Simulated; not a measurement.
# Br2Ba2H2, a composed functional: a self-consistent calculation at fixed positions

Program: an electronic-structure code (development build), plane waves with its own PAW datasets. The cell is a known structure type with other elements put in, then strained and with its atoms displaced. It was generated, and needn't be a real material.

## Input

Lengths are in Å, energies in eV and positions fractional. Keys for the starting density, mixing and convergence are left out.

```yaml
crystal:
  lattice:
    - [4.61351, 0.07478, 0.07021]
    - [0.07478, 4.469164, -0.065832]
    - [0.115652, -0.108442, 7.35781]
  atoms:
    - { symbol: Br, position: [0.260049, 0.259326, 0.652575] }
    - { symbol: Br, position: [0.752658, 0.761169, 0.347806] }
    - { symbol: Ba, position: [0.227212, 0.258775, 0.210219] }
    - { symbol: Ba, position: [0.751629, 0.776706, 0.796196] }
    - { symbol: H, position: [0.755542, 0.252727, 0.978816] }
    - { symbol: H, position: [0.272384, 0.75079, 0.998861] }
kpoints:
  mp_grid: { grid: [4, 4, 3], shift: [0.0, 0.5, 0.5] }
magnetization:
  spin_polarized: false
scf:
  occupations: { method: methfessel_paxton, width: 0.0413 }
  lower_state_search: "off"
hamiltonian:
  pseudopotentials: { kind: paw }
  xc: { exchange: r2scan, correlation: pbe }
basis:
  ecutwfc: 500
```

## Result

- Free energy: -17554.8716 eV per cell, -2925.8119 eV per atom (its zero depends on the PAW datasets)
- Energy extrapolated to zero smearing: -17554.8716 eV per cell
- Valence electrons: 36
- k-points at the start of the run: 24
- Spin: not polarised

Electrons near each atom are the smooth valence density's integral over a sphere (radii in Å: Br 1.40, Ba 1.40, H 0.66). The spheres may overlap, only waves up to 11 Å⁻¹ are summed, and the values aren't ionic charges.

| Atom | Electrons |
|---|---|
| Br 1 | 6.17 |
| Br 2 | 6.18 |
| Ba 3 | 7.32 |
| Ba 4 | 7.34 |
| H 5 | 0.65 |
| H 6 | 0.64 |

Long-wave Fourier components of the smooth valence density, as the integral over the cell of the density times exp(-iG·r), in electrons:

| h k l | d, Å | Re | Im |
|---|---|---|---|
| 0 0 1 | 7.353 | -0.66 | 0.10 |
| 1 0 0 | 4.610 | 0.58 | 0.08 |
| 0 1 0 | 4.466 | 0.69 | -0.07 |
| 1 0 1 | 3.963 | -2.67 | -0.73 |
| 0 1 -1 | 3.869 | 2.64 | -0.43 |
| 1 0 -1 | 3.851 | 2.95 | 1.11 |
| 0 1 1 | 3.767 | -2.29 | 0.77 |
| 0 0 2 | 3.676 | -8.75 | 0.58 |
| 1 1 0 | 3.263 | -12.7 | 0.88 |
| 1 -1 0 | 3.155 | 12.0 | 1.59 |
| 1 1 1 | 2.983 | 2.29 | -0.23 |
| 1 1 -1 | 2.982 | 4.16 | -0.61 |
| 1 -1 1 | 2.946 | -2.92 | 0.24 |
| 1 0 2 | 2.920 | -9.20 | 0.10 |

This state isn't known to be the ground state.
